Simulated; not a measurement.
# La4Co4Al2C2, PBE: a self-consistent calculation at fixed positions

Program: an electronic-structure code (development build), plane waves with its own PAW datasets. The cell is strained, with displaced atoms. It was generated, and needn't be a real material.

## Input

Lengths are in Å, energies in eV and positions fractional. Keys for the starting density, mixing and convergence are left out.

```yaml
crystal:
  lattice:
    - [-2.208443, 2.882065, 4.699758]
    - [6.295705, 2.849564, 4.569915]
    - [2.184689, 3.104198, -4.860134]
  atoms:
    - { symbol: La, position: [0.842139, 0.345855, 0.810108] }
    - { symbol: La, position: [0.346216, 0.84245, 0.812288] }
    - { symbol: La, position: [0.653088, 0.154806, 0.189116] }
    - { symbol: La, position: [0.15328, 0.656483, 0.188841] }
    - { symbol: Co, position: [0.291168, 4.8e-05, 0.293465] }
    - { symbol: Co, position: [0.791288, 0.499885, 0.293497] }
    - { symbol: Co, position: [0.711208, 0.998804, 0.714424] }
    - { symbol: Co, position: [0.20152, 0.501408, 0.70312] }
    - { symbol: Al, position: [0.242634, 0.254355, 0.49916] }
    - { symbol: Al, position: [0.753031, 0.752202, 0.505775] }
    - { symbol: C, position: [0.995423, 0.998637, 0.995328] }
    - { symbol: C, position: [0.500724, 0.502202, 0.001331] }
kpoints:
  mp_grid: { grid: [4, 3, 4], shift: [0.5, 0.0, 0.5] }
magnetization:
  spin_polarized: false
scf:
  occupations: { method: fermi_dirac }
  lower_state_search: "off"
hamiltonian:
  pseudopotentials: { kind: paw }
  xc: pbe
basis:
  ecutwfc: 420
```

## Result

- Free energy: -47085.8117 eV per cell, -3923.8176 eV per atom (its zero depends on the PAW datasets)
- Energy extrapolated to zero smearing: -47085.6720 eV per cell
- Valence electrons: 126
- k-points at the start of the run: 24
- Spin: not polarised

Electrons near each atom are the smooth valence density's integral over a sphere (radii in Å: La 1.40, Co 1.39, Al 1.40, C 1.06). The spheres may overlap, only waves up to 11 Å⁻¹ are summed, and the values aren't ionic charges.

| Atom | Electrons |
|---|---|
| La 1 | 8.21 |
| La 2 | 8.22 |
| La 3 | 8.21 |
| La 4 | 8.22 |
| Co 5 | 17.11 |
| Co 6 | 17.22 |
| Co 7 | 17.29 |
| Co 8 | 17.15 |
| Al 9 | 2.24 |
| Al 10 | 2.25 |
| C 11 | 4.04 |
| C 12 | 3.96 |

Long-wave Fourier components of the smooth valence density, as its integral over the cell times exp(-iG·r), in electrons:

| h k l | d, Å | Re | Im |
|---|---|---|---|
| 0 1 0 | 7.671 | -0.12 | 0.50 |
| 0 0 1 | 5.181 | -1.68 | 0.22 |
| 1 0 -1 | 5.148 | -0.03 | 0.22 |
| 1 1 0 | 4.943 | -1.95 | 0.06 |
| 0 1 1 | 4.787 | 0.74 | 0.34 |
| 1 1 -1 | 4.741 | 49.7 | 0.70 |
| 1 0 0 | 4.726 | 0.84 | 0.44 |
| 0 1 -1 | 3.927 | 1.32 | -0.08 |
| 1 -1 -1 | 3.924 | 51.7 | 0.67 |
| 0 2 0 | 3.835 | 51.2 | 0.04 |
| 1 2 0 | 3.751 | 0.30 | 0.55 |
| 1 -1 0 | 3.479 | -27.2 | -0.14 |
| 0 2 1 | 3.450 | -26.9 | 0.01 |
| 1 2 -1 | 3.425 | 0.02 | 0.71 |

This state isn't known to be the ground state.
